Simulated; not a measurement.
# La2In2Pd4, PBE: a self-consistent calculation at fixed positions

Program: an electronic-structure code (development build), plane waves with its own PAW datasets. The cell matches entry 2000487 of the Crystallography Open Database, at 0.995 times its volume per atom.

## Input

Lengths are in Å, energies in eV and positions fractional. Keys for the starting density, mixing and convergence are left out.

```yaml
crystal:
  lattice:
    - [2.318013, 4.014912, 0.0]
    - [-2.318013, 4.014912, 0.0]
    - [0.0, 0.0, 9.336934]
  atoms:
    - { symbol: La, position: [0.3333, 0.3334, 0.25] }
    - { symbol: La, position: [0.6666, 0.6667, 0.75] }
    - { symbol: In, position: [0.0, 0.0, 0.0] }
    - { symbol: In, position: [0.0, 0.0, 0.5] }
    - { symbol: Pd, position: [0.3333, 0.3334, 0.5773] }
    - { symbol: Pd, position: [0.6666, 0.6667, 0.0773] }
    - { symbol: Pd, position: [0.3333, 0.3334, 0.9227] }
    - { symbol: Pd, position: [0.6667, 0.6667, 0.4227] }
kpoints:
  mp_grid: { grid: [5, 5, 2], shift: [0.0, 0.0, 0.5] }
magnetization:
  spin_polarized: false
scf:
  occupations: { method: fermi_dirac, width: 0.0136 }
  lower_state_search: "off"
hamiltonian:
  pseudopotentials: { kind: paw }
  xc: pbe
basis:
  ecutwfc: 420
```

## Result

- Free energy: -51593.6457 eV per cell, -6449.2057 eV per atom (its zero depends on the PAW datasets)
- Energy extrapolated to zero smearing: -51593.6425 eV per cell
- Valence electrons: 120
- k-points at the start of the run: 25
- Spin: not polarised

Electrons near each atom are the smooth valence density's integral over a sphere (radii in Å: La 1.40, In 1.40, Pd 1.40). The spheres may overlap, only waves up to 11 Å⁻¹ are summed, and the values aren't ionic charges.

| Atom | Electrons |
|---|---|
| La 1 | 8.23 |
| La 2 | 8.23 |
| In 3 | 11.60 |
| In 4 | 11.60 |
| Pd 5 | 17.34 |
| Pd 6 | 17.34 |
| Pd 7 | 17.34 |
| Pd 8 | 17.34 |

Long-wave Fourier components of the smooth valence density, as its integral over the cell times exp(-iG·r), in electrons:

| h k l | d, Å | Re | Im |
|---|---|---|---|
| 0 0 2 | 4.668 | 40.1 | 0.00 |
| 0 1 0 | 4.015 | -15.4 | 0.01 |
| 1 0 0 | 4.015 | -15.4 | -0.01 |
| 1 1 0 | 4.015 | -15.4 | 0.00 |
| 0 1 1 | 3.688 | 12.3 | 0.00 |
| 0 1 -1 | 3.688 | -12.3 | 0.00 |
| 1 0 1 | 3.688 | 12.3 | 0.00 |
| 1 0 -1 | 3.688 | -12.3 | 0.00 |
| 1 1 1 | 3.688 | -12.3 | 0.00 |
| 1 1 -1 | 3.688 | 12.3 | -0.01 |
| 0 1 2 | 3.044 | 6.09 | 0.00 |
| 0 1 -2 | 3.044 | 6.09 | 0.00 |
| 1 0 2 | 3.044 | 6.09 | 0.00 |
| 1 0 -2 | 3.044 | 6.09 | -0.01 |

This state isn't known to be the ground state.
